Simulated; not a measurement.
# Bi2N4Th4, PBE: a self-consistent calculation at fixed positions

Program: an electronic-structure code (development build), plane waves with its own PAW datasets. The cell is strained, with displaced atoms. It was generated, and needn't be a real material.

## Input

Lengths are in Å, energies in eV and positions fractional. Keys for the starting density, mixing and convergence are left out.

```yaml
crystal:
  lattice:
    - [0.018301, 8.196138, -0.053246]
    - [4.048501, 0.009151, -0.015686]
    - [2.05504, 2.098101, -6.703155]
  atoms:
    - { symbol: Bi, position: [0.022356, 0.019333, 0.979742] }
    - { symbol: Bi, position: [0.501113, 0.027644, 0.982201] }
    - { symbol: "N", position: [0.11547, 0.734135, 0.502922] }
    - { symbol: "N", position: [0.649864, 0.74703, 0.497421] }
    - { symbol: "N", position: [0.384569, 0.258653, 0.49162] }
    - { symbol: "N", position: [0.860709, 0.232216, 0.526302] }
    - { symbol: Th, position: [0.169817, 0.340583, 0.321286] }
    - { symbol: Th, position: [0.697883, 0.386033, 0.282467] }
    - { symbol: Th, position: [0.347805, 0.676819, 0.678117] }
    - { symbol: Th, position: [0.82171, 0.666576, 0.691826] }
kpoints:
  mp_grid: { grid: [3, 5, 3], shift: [0.0, 0.0, 0.0] }
magnetization:
  spin_polarized: false
scf:
  occupations: { method: fermi_dirac }
  lower_state_search: "off"
hamiltonian:
  pseudopotentials: { kind: paw }
  xc: pbe
basis:
  ecutwfc: 420
```

## Result

- Free energy: -79276.9122 eV per cell, -7927.6912 eV per atom (its zero depends on the PAW datasets)
- Energy extrapolated to zero smearing: -79276.8380 eV per cell
- Valence electrons: 98
- k-points at the start of the run: 23
- Spin: not polarised

Electrons near each atom are the smooth valence density's integral over a sphere (radii in Å: Bi 1.40, N 1.02, Th 1.40). The spheres may overlap, only waves up to 11 Å⁻¹ are summed, and the values aren't ionic charges.

| Atom | Electrons |
|---|---|
| Bi 1 | 12.94 |
| Bi 2 | 12.96 |
| N 3 | 4.89 |
| N 4 | 4.91 |
| N 5 | 4.87 |
| N 6 | 4.92 |
| Th 7 | 8.63 |
| Th 8 | 8.54 |
| Th 9 | 8.62 |
| Th 10 | 8.81 |

Long-wave Fourier components of the smooth valence density, as the integral over the cell of the density times exp(-iG·r), in electrons:

| h k l | d, Å | Re | Im |
|---|---|---|---|
| 1 0 0 | 7.807 | 0.33 | 0.94 |
| 0 0 1 | 6.681 | -6.55 | 3.26 |
| 1 0 1 | 6.071 | -0.98 | -1.92 |
| 1 0 -1 | 4.450 | -0.41 | -0.28 |
| 2 0 1 | 3.932 | 7.76 | 0.22 |
| 2 0 0 | 3.903 | 5.33 | -1.14 |
| 0 1 1 | 3.883 | 7.62 | 0.29 |
| 0 1 0 | 3.866 | 6.60 | -1.34 |
| 1 1 1 | 3.609 | 0.19 | -0.70 |
| 1 -1 0 | 3.590 | 1.52 | -2.11 |
| 1 0 2 | 3.478 | 2.80 | -1.79 |
| 1 -1 -1 | 3.358 | 0.01 | -2.20 |
| 1 1 0 | 3.352 | -0.90 | -2.13 |
| 0 0 2 | 3.341 | 18.6 | 2.00 |

This state isn't known to be the ground state.
